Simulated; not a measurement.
# Bi6Au4, PBE: a self-consistent calculation at fixed positions

Program: an electronic-structure code (development build), plane waves with its own PAW datasets. The cell is a known structure type with other elements put in, then strained and with its atoms displaced. It was generated, and needn't be a real material.

## Input

Lengths are in Å, energies in eV and positions fractional. Keys for the starting density, mixing and convergence are left out.

```yaml
crystal:
  lattice:
    - [-0.114676, 0.070257, 5.310879]
    - [-0.067335, -7.201449, 2.559152]
    - [8.591086, -0.022939, -2.847069]
  atoms:
    - { symbol: Bi, position: [0.806464, 0.008286, 0.994362] }
    - { symbol: Bi, position: [0.549761, 0.493326, 0.508879] }
    - { symbol: Bi, position: [0.936663, 0.532339, 0.155453] }
    - { symbol: Bi, position: [0.313835, 0.464453, 0.837875] }
    - { symbol: Bi, position: [0.484525, 0.049076, 0.327777] }
    - { symbol: Bi, position: [0.215288, 0.974647, 0.658803] }
    - { symbol: Au, position: [0.595311, 0.730191, 0.917178] }
    - { symbol: Au, position: [0.403547, 0.270698, 0.093842] }
    - { symbol: Au, position: [0.43521, 0.233113, 0.595429] }
    - { symbol: Au, position: [0.072796, 0.765437, 0.41402] }
kpoints:
  mp_grid: { grid: [4, 3, 2], shift: [0.0, 0.0, 0.5] }
magnetization:
  spin_polarized: false
scf:
  occupations: { method: fermi_dirac }
  lower_state_search: "off"
hamiltonian:
  pseudopotentials: { kind: paw }
  xc: pbe
basis:
  ecutwfc: 420
```

## Result

- Free energy: -126974.4446 eV per cell, -12697.4445 eV per atom (its zero depends on the PAW datasets)
- Energy extrapolated to zero smearing: -126974.3417 eV per cell
- Valence electrons: 166
- k-points at the start of the run: 12
- Spin: not polarised

Electrons near each atom are the smooth valence density's integral over a sphere (radii in Å: Bi 1.40, Au 1.40). The spheres may overlap, only waves up to 11 Å⁻¹ are summed, and the values aren't ionic charges.

| Atom | Electrons |
|---|---|
| Bi 1 | 12.78 |
| Bi 2 | 12.87 |
| Bi 3 | 12.87 |
| Bi 4 | 12.83 |
| Bi 5 | 12.80 |
| Bi 6 | 12.84 |
| Au 7 | 17.99 |
| Au 8 | 17.93 |
| Au 9 | 18.00 |
| Au 10 | 17.91 |

Long-wave Fourier components of the smooth valence density, as its integral over the cell times exp(-iG·r), in electrons:

| h k l | d, Å | Re | Im |
|---|---|---|---|
| 0 0 1 | 8.528 | 1.27 | 0.81 |
| 0 1 0 | 7.235 | -1.08 | -3.36 |
| 0 1 -1 | 5.527 | -6.83 | 0.81 |
| 0 1 1 | 5.507 | -6.90 | 0.30 |
| 1 0 -1 | 4.874 | -10.8 | 37.4 |
| 1 1 -1 | 4.798 | -34.5 | -17.3 |
| 1 0 0 | 4.768 | -35.4 | -17.2 |
| 1 1 0 | 4.691 | -14.2 | 34.5 |
| 0 0 2 | 4.264 | 27.5 | -3.30 |
| 1 0 -2 | 3.843 | -1.41 | 12.1 |
| 1 1 -2 | 3.809 | 13.3 | 2.05 |
| 1 0 1 | 3.692 | 8.16 | 5.36 |
| 0 1 -2 | 3.679 | 39.7 | 2.47 |
| 0 1 2 | 3.667 | -43.0 | 4.53 |

This state isn't known to be the ground state.
